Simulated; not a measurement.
# Bi2Na6, a composed functional: a self-consistent calculation at fixed positions

Program: an electronic-structure code (development build), plane waves with its own PAW datasets. The cell is strained, with displaced atoms. It was generated, and needn't be a real material.

## Input

Lengths are in Å, energies in eV and positions fractional. Keys for the starting density, mixing and convergence are left out.

```yaml
crystal:
  lattice:
    - [5.42913, 0.006648, 0.004551]
    - [-2.708808, 4.691446, -0.001824]
    - [0.008066, 0.000924, 9.638757]
  atoms:
    - { symbol: Bi, position: [0.356042, 0.670368, 0.239858] }
    - { symbol: Bi, position: [0.687065, 0.35276, 0.762555] }
    - { symbol: Na, position: [0.951702, 0.018344, 0.251549] }
    - { symbol: Na, position: [0.038828, 0.060364, 0.759038] }
    - { symbol: Na, position: [0.349582, 0.67359, 0.589843] }
    - { symbol: Na, position: [0.662925, 0.330381, 0.102929] }
    - { symbol: Na, position: [0.312546, 0.651706, 0.904501] }
    - { symbol: Na, position: [0.665978, 0.338894, 0.42685] }
kpoints:
  mp_grid: { grid: [3, 3, 1], shift: [0, 0, 0] }
magnetization:
  spin_polarized: false
scf:
  occupations: { method: fermi_dirac }
hamiltonian:
  pseudopotentials: { kind: paw }
  xc: { preset: r2scan0, exx: 0.385 }
basis:
  ecutwfc: 500
```

## Result

The hybrid ran on the mesh above. Its free energy and density were then corrected to a 4×4×2 mesh, by adding the change that an r2SCAN run showed between the two meshes.

- Free energy: -33747.9385 eV per cell, -4218.4923 eV per atom (its zero depends on the PAW datasets)
- Valence electrons: 84
- k-points at the start of the run: 5
- Spin: not polarised

Electrons near each atom are the smooth valence density's integral over a sphere (radii in Å: Bi 1.40, Na 1.40). The spheres may overlap, only waves up to 11 Å⁻¹ are summed, and the values aren't ionic charges.

| Atom | Electrons |
|---|---|
| Bi 1 | 12.98 |
| Bi 2 | 12.98 |
| Na 3 | 8.31 |
| Na 4 | 8.28 |
| Na 5 | 8.21 |
| Na 6 | 8.23 |
| Na 7 | 8.23 |
| Na 8 | 8.21 |

Long-wave Fourier components of the smooth valence density, as its integral over the cell times exp(-iG·r), in electrons:

| h k l | d, Å | Re | Im |
|---|---|---|---|
| 0 0 1 | 9.639 | 1.42 | 0.41 |
| 0 0 2 | 4.819 | -25.7 | 0.30 |
| 1 0 0 | 4.705 | -12.2 | 1.91 |
| 1 -1 0 | 4.695 | -10.7 | 4.68 |
| 0 1 0 | 4.695 | -13.5 | -2.93 |
| 1 0 1 | 4.231 | 0.61 | 1.55 |
| 1 0 -1 | 4.226 | 1.77 | -3.82 |
| 1 -1 1 | 4.223 | 6.62 | -0.66 |
| 0 1 1 | 4.221 | 5.72 | -2.47 |
| 0 1 -1 | 4.220 | -6.72 | 1.80 |
| 1 -1 -1 | 4.219 | -7.85 | 1.16 |
| 1 0 2 | 3.369 | -10.5 | 1.90 |
| 1 -1 2 | 3.365 | -9.63 | -4.12 |
| 1 0 -2 | 3.364 | -10.2 | -3.99 |

This state isn't known to be the ground state.
